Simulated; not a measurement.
# Pb2V6, PBE: a self-consistent calculation at fixed positions

Program: an electronic-structure code (development build), plane waves with its own PAW datasets. The cell is strained, with displaced atoms. It was generated, and needn't be a real material.

## Input

Lengths are in Å, energies in eV and positions fractional. Keys for the starting density, mixing and convergence are left out.

```yaml
crystal:
  lattice:
    - [5.068192, -0.001351, 0.010236]
    - [-0.001351, 5.085647, 0.005435]
    - [0.010236, 0.005435, 5.083353]
  atoms:
    - { symbol: Pb, position: [0.977843, 0.996222, 0.995364] }
    - { symbol: Pb, position: [0.507072, 0.486816, 0.49831] }
    - { symbol: V, position: [0.238684, 0.978122, 0.504227] }
    - { symbol: V, position: [0.485333, 0.743047, 0.012845] }
    - { symbol: V, position: [0.747453, 0.00886, 0.505167] }
    - { symbol: V, position: [0.489817, 0.248207, 0.997427] }
    - { symbol: V, position: [0.998297, 0.484352, 0.737434] }
    - { symbol: V, position: [0.999079, 0.491648, 0.230772] }
kpoints:
  mp_grid: { grid: [4, 4, 4], shift: [0.0, 0.5, 0.0] }
magnetization:
  spin_polarized: false
scf:
  occupations: { method: fermi_dirac }
  lower_state_search: "off"
hamiltonian:
  pseudopotentials: { kind: paw }
  xc: pbe
basis:
  ecutwfc: 420
```

## Result

- Free energy: -41285.2746 eV per cell, -5160.6593 eV per atom (its zero depends on the PAW datasets)
- Energy extrapolated to zero smearing: -41285.1003 eV per cell
- Valence electrons: 106
- k-points at the start of the run: 32
- Spin: not polarised

Electrons near each atom are the smooth valence density's integral over a sphere (radii in Å: Pb 1.40, V 1.40). The spheres may overlap, only waves up to 11 Å⁻¹ are summed, and the values aren't ionic charges.

| Atom | Electrons |
|---|---|
| Pb 1 | 12.45 |
| Pb 2 | 12.44 |
| V 3 | 12.16 |
| V 4 | 12.18 |
| V 5 | 12.22 |
| V 6 | 12.20 |
| V 7 | 12.20 |
| V 8 | 12.19 |

Long-wave Fourier components of the smooth valence density, as the integral over the cell of the density times exp(-iG·r), in electrons:

| h k l | d, Å | Re | Im |
|---|---|---|---|
| 0 1 0 | 5.086 | -0.38 | -1.42 |
| 0 0 1 | 5.083 | 0.43 | 0.19 |
| 1 0 0 | 5.068 | 0.58 | 0.50 |
| 0 1 1 | 3.599 | -0.42 | 1.09 |
| 1 0 1 | 3.596 | -1.45 | 0.35 |
| 0 1 -1 | 3.591 | -3.08 | -0.79 |
| 1 -1 0 | 3.591 | -2.47 | 1.18 |
| 1 1 0 | 3.589 | 1.75 | 0.47 |
| 1 0 -1 | 3.582 | -1.07 | -1.68 |
| 1 1 1 | 2.938 | -2.46 | 0.93 |
| 1 -1 1 | 2.935 | 1.21 | 1.88 |
| 1 -1 -1 | 2.931 | 0.45 | 1.62 |
| 1 1 -1 | 2.926 | -1.53 | 0.74 |
| 0 2 0 | 2.543 | 26.4 | 3.87 |

This state isn't known to be the ground state.
